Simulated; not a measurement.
# NiZn15Se16, PBE +U: a self-consistent calculation at fixed positions

Program: an electronic-structure code (development build), plane waves with its own PAW datasets. The cell is a crystal's, with a point defect. It was generated, and needn't be a real material.

## Input

Lengths are in Å, energies in eV and positions fractional. Keys for the starting density, mixing and convergence are left out.

```yaml
crystal:
  lattice:
    - [-5.69093542, 5.69093542, 5.69093542]
    - [5.69093542, -5.69093542, 5.69093542]
    - [5.69093542, 5.69093542, -5.69093542]
  atoms:
    - { symbol: Ni, position: [0.0, 0.0, 0.0], spin: 2.0 }
    - { symbol: Zn, position: [0.0, 0.25, 0.75] }
    - { symbol: Zn, position: [0.0, 0.5, 0.5] }
    - { symbol: Zn, position: [0.0, 0.75, 0.25] }
    - { symbol: Zn, position: [0.25, 0.0, 0.75] }
    - { symbol: Zn, position: [0.25, 0.25, 0.5] }
    - { symbol: Zn, position: [0.25, 0.5, 0.25] }
    - { symbol: Zn, position: [0.25, 0.75, 0.0] }
    - { symbol: Zn, position: [0.5, 0.0, 0.5] }
    - { symbol: Zn, position: [0.5, 0.25, 0.25] }
    - { symbol: Zn, position: [0.5, 0.5, 0.0] }
    - { symbol: Zn, position: [0.5, 0.75, 0.75] }
    - { symbol: Zn, position: [0.75, 0.0, 0.25] }
    - { symbol: Zn, position: [0.75, 0.25, 0.0] }
    - { symbol: Zn, position: [0.75, 0.5, 0.75] }
    - { symbol: Zn, position: [0.75, 0.75, 0.5] }
    - { symbol: Se, position: [0.263311235, 0.263311235, 0.263311235] }
    - { symbol: Se, position: [0.25, 0.5, 0.0] }
    - { symbol: Se, position: [0.25, 0.75, 0.75] }
    - { symbol: Se, position: [0.25, 0.0, 0.5] }
    - { symbol: Se, position: [0.5, 0.25, 0.0] }
    - { symbol: Se, position: [0.5, 0.5, 0.75] }
    - { symbol: Se, position: [0.5, 0.75, 0.5] }
    - { symbol: Se, position: [0.5, 0.0, 0.25] }
    - { symbol: Se, position: [0.75, 0.25, 0.75] }
    - { symbol: Se, position: [0.75, 0.5, 0.5] }
    - { symbol: Se, position: [0.75, 0.75, 0.25] }
    - { symbol: Se, position: [0.736688765, 0.0, 0.0] }
    - { symbol: Se, position: [0.0, 0.25, 0.5] }
    - { symbol: Se, position: [0.0, 0.5, 0.25] }
    - { symbol: Se, position: [0.0, 0.736688765, 0.0] }
    - { symbol: Se, position: [0.0, 0.0, 0.736688765] }
kpoints:
  mp_grid: { grid: [3, 3, 3], shift: [0.5, 0.5, 0.5] }
magnetization:
  spin_polarized: true
scf:
  occupations: { method: fermi_dirac, width: 0.0412 }
hamiltonian:
  pseudopotentials: { kind: paw }
  xc: pbe
  hubbard:
    projectors: all-electron-ortho-atomic
    sites: [{ species: Ni, l: d, u_eff: 2.78 }]
basis:
  ecutwfc: 420
```

## Result

- Free energy: -143150.2307 eV per cell, -4473.4447 eV per atom (its zero depends on the PAW datasets)
- Energy extrapolated to zero smearing: -143150.2307 eV per cell
- Valence electrons: 454
- k-points at the start of the run: 14 (the crystal's symmetry wasn't imposed)
- Spin: collinear

Electrons near each atom are the smooth valence density's integral over a sphere (radii in Å: Ni 1.38, Zn 1.40, Se 1.40). The spheres may overlap, only waves up to 11 Å⁻¹ are summed, and the values aren't ionic charges. The spin moments are the program's own, from other spheres that don't overlap.

| Atom | Electrons | Spin moment, μB |
|---|---|---|
| Ni 1 | 17.04 | 1.49 |
| Zn 2 | 11.35 | 0.00 |
| Zn 3 | 11.32 | 0.00 |
| Zn 4 | 11.35 | 0.00 |
| Zn 5 | 11.35 | 0.00 |
| Zn 6 | 11.35 | 0.00 |
| Zn 7 | 11.35 | 0.00 |
| Zn 8 | 11.35 | 0.00 |
| Zn 9 | 11.32 | 0.00 |
| Zn 10 | 11.35 | 0.00 |
| Zn 11 | 11.32 | 0.00 |
| Zn 12 | 11.35 | 0.00 |
| Zn 13 | 11.35 | 0.00 |
| Zn 14 | 11.35 | 0.00 |
| Zn 15 | 11.35 | 0.00 |
| Zn 16 | 11.35 | 0.00 |
| Se 17 | 15.15 | 0.05 |
| Se 18 | 15.16 | 0.01 |
| Se 19 | 15.16 | 0.01 |
| Se 20 | 15.16 | 0.00 |
| Se 21 | 15.16 | 0.01 |
| Se 22 | 15.16 | 0.00 |
| Se 23 | 15.16 | 0.01 |
| Se 24 | 15.16 | 0.00 |
| Se 25 | 15.16 | 0.01 |
| Se 26 | 15.16 | 0.01 |
| Se 27 | 15.16 | 0.00 |
| Se 28 | 15.15 | 0.05 |
| Se 29 | 15.16 | 0.00 |
| Se 30 | 15.16 | 0.00 |
| Se 31 | 15.15 | 0.05 |
| Se 32 | 15.17 | 0.01 |

Eigenvalues of the Hubbard occupation matrices (spin up; spin down):

- Ni 1 3d: 0.99 1.00 1.00 1.00 1.00; 0.26 0.26 0.99 0.99 0.99

Long-wave Fourier components of the smooth valence density, as its integral over the cell times exp(-iG·r), in electrons:

| h k l | d, Å | Re | Im |
|---|---|---|---|
| 0 0 1 | 8.048 | 3.34 | -0.01 |
| 0 1 0 | 8.048 | 3.37 | 0.00 |
| 0 1 -1 | 8.048 | 3.34 | 0.01 |
| 1 0 0 | 8.048 | 3.37 | 0.00 |
| 1 0 -1 | 8.048 | 3.34 | 0.01 |
| 1 -1 0 | 8.048 | 3.37 | 0.00 |
| 1 1 -1 | 5.691 | 1.00 | 0.00 |
| 1 -1 1 | 5.691 | 1.00 | 0.00 |
| 1 -1 -1 | 5.691 | 1.00 | 0.00 |
| 0 1 1 | 4.647 | 3.56 | 2.13 |
| 0 1 -2 | 4.647 | 3.54 | 2.16 |
| 0 2 -1 | 4.647 | 3.56 | -2.13 |
| 1 0 1 | 4.647 | 3.56 | 2.13 |
| 1 0 -2 | 4.647 | 3.54 | 2.16 |

This state isn't known to be the ground state.
